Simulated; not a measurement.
# SbAu2Pb, PBE: a self-consistent calculation at fixed positions

Program: an electronic-structure code (development build), plane waves with its own PAW datasets. The cell is a known structure type with other elements put in, at an estimated volume, with no exact symmetry. It was generated, and needn't be a real material.

## Input

Lengths are in Å, energies in eV and positions fractional. Keys for the starting density, mixing and convergence are left out.

```yaml
crystal:
  lattice:
    - [0.11075183, 3.72012749, 3.76535411]
    - [3.65094115, 0.08992434, 3.78618161]
    - [3.64800401, 3.73801884, 0.09286148]
  atoms:
    - { symbol: Sb, position: [0.497589, 0.507181, 0.520139] }
    - { symbol: Au, position: [0.244648, 0.26361, 0.243169] }
    - { symbol: Au, position: [0.752153, 0.74332, 0.747392] }
    - { symbol: Pb, position: [0.019666, 0.98709, 0.004514] }
kpoints:
  mp_grid: { grid: [4, 4, 4], shift: [0.5, 0.5, 0.5] }
magnetization:
  spin_polarized: false
scf:
  occupations: { method: fermi_dirac }
  lower_state_search: "off"
hamiltonian:
  pseudopotentials: { kind: paw }
  xc: pbe
basis:
  ecutwfc: 420
```

## Result

- Free energy: -44689.3946 eV per cell, -11172.3486 eV per atom (its zero depends on the PAW datasets)
- Energy extrapolated to zero smearing: -44689.3639 eV per cell
- Valence electrons: 67
- k-points at the start of the run: 32
- Spin: not polarised

Electrons near each atom are the smooth valence density's integral over a sphere (radii in Å: Sb 1.40, Au 1.40, Pb 1.40). The spheres may overlap, only waves up to 11 Å⁻¹ are summed, and the values aren't ionic charges.

| Atom | Electrons |
|---|---|
| Sb 1 | 12.87 |
| Au 2 | 17.72 |
| Au 3 | 17.72 |
| Pb 4 | 11.91 |

Long-wave Fourier components of the smooth valence density, as its integral over the cell times exp(-iG·r), in electrons:

| h k l | d, Å | Re | Im |
|---|---|---|---|
| 1 1 1 | 4.349 | -0.33 | 1.05 |
| 0 1 0 | 4.209 | -3.15 | 1.33 |
| 0 0 1 | 4.206 | -0.78 | 1.12 |
| 1 0 0 | 4.175 | -0.64 | -1.36 |
| 1 1 0 | 3.728 | -8.20 | -0.37 |
| 1 0 1 | 3.682 | -8.29 | -3.58 |
| 0 1 1 | 3.592 | -8.20 | -1.47 |
| 2 1 1 | 2.644 | 34.8 | -1.76 |
| 1 2 1 | 2.627 | 34.5 | -1.58 |
| 1 1 2 | 2.610 | 34.1 | -1.81 |
| 0 1 -1 | 2.595 | 34.1 | 0.26 |
| 1 0 -1 | 2.548 | 33.5 | 0.10 |
| 1 -1 0 | 2.534 | 33.2 | -0.14 |
| 2 2 1 | 2.275 | -2.57 | 0.66 |

This state isn't known to be the ground state.
